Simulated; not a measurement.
# NIrPd2Co2O4, a composed functional: a self-consistent calculation at fixed positions

Program: an electronic-structure code (development build), plane waves with its own PAW datasets. The cell is a stack of two films. It was generated, and needn't be a real material.

## Input

Lengths are in Å, energies in eV and positions fractional. Keys for the starting density, mixing and convergence are left out.

```yaml
crystal:
  lattice:
    - [2.783604, 0.009686, -0.021145]
    - [0.710157, 2.702431, -0.047855]
    - [-0.11157, -0.24064, 15.384925]
  atoms:
    - { symbol: "N", position: [0.793009, 0.054201, 0.138058] }
    - { symbol: Ir, position: [0.276418, 0.563666, 0.045624] }
    - { symbol: Pd, position: [0.05231, 0.272724, 0.460575] }
    - { symbol: Pd, position: [0.72607, 0.915966, 0.820334] }
    - { symbol: Co, position: [0.771347, 0.890724, 0.262875] }
    - { symbol: Co, position: [0.403445, 0.568726, 0.639421] }
    - { symbol: O, position: [0.022258, 0.280766, 0.577199] }
    - { symbol: O, position: [0.730857, 0.925006, 0.964944] }
    - { symbol: O, position: [0.052944, 0.235945, 0.32385] }
    - { symbol: O, position: [0.762636, 0.936, 0.694931] }
kpoints:
  mp_grid: { grid: [7, 7, 2], shift: [0.0, 0.5, 0.0] }
magnetization:
  spin_polarized: false
scf:
  occupations: { method: fermi_dirac }
  lower_state_search: "off"
hamiltonian:
  pseudopotentials: { kind: paw }
  xc: { exchange: { rpw86: 0.46, slater: 0.54 }, correlation: lda }
basis:
  ecutwfc: 420
```

## Result

- Free energy: -38638.1130 eV per cell, -3863.8113 eV per atom (its zero depends on the PAW datasets)
- Energy extrapolated to zero smearing: -38637.9661 eV per cell
- Valence electrons: 116
- k-points at the start of the run: 50
- Spin: not polarised

Electrons near each atom are the smooth valence density's integral over a sphere (radii in Å: N 1.02, Ir 1.40, Pd 1.40, Co 1.39, O 0.95). The spheres may overlap, only waves up to 11 Å⁻¹ are summed, and the values aren't ionic charges.

| Atom | Electrons |
|---|---|
| N 1 | 4.60 |
| Ir 2 | 15.94 |
| Pd 3 | 17.66 |
| Pd 4 | 17.31 |
| Co 5 | 17.41 |
| Co 6 | 17.95 |
| O 7 | 5.85 |
| O 8 | 5.60 |
| O 9 | 5.74 |
| O 10 | 5.75 |

Long-wave Fourier components of the smooth valence density, as its integral over the cell times exp(-iG·r), in electrons:

| h k l | d, Å | Re | Im |
|---|---|---|---|
| 0 0 1 | 15.378 | -6.66 | 3.70 |
| 0 0 2 | 7.689 | -1.87 | -6.71 |
| 0 0 3 | 5.126 | 9.44 | 2.12 |
| 0 0 4 | 3.845 | 7.05 | -11.8 |
| 0 0 5 | 3.076 | 2.63 | -39.5 |
| 0 1 0 | 2.699 | 7.71 | 5.08 |
| 1 0 0 | 2.690 | 7.34 | 12.3 |
| 0 1 -1 | 2.673 | 15.4 | 22.7 |
| 1 0 -1 | 2.652 | -11.6 | 22.5 |
| 1 0 1 | 2.647 | -10.0 | -6.09 |
| 0 1 1 | 2.644 | 1.24 | 12.4 |
| 0 1 -2 | 2.572 | -26.2 | -35.9 |
| 0 0 6 | 2.563 | 8.43 | 25.3 |
| 1 0 -2 | 2.544 | 22.1 | -37.5 |

This state isn't known to be the ground state.
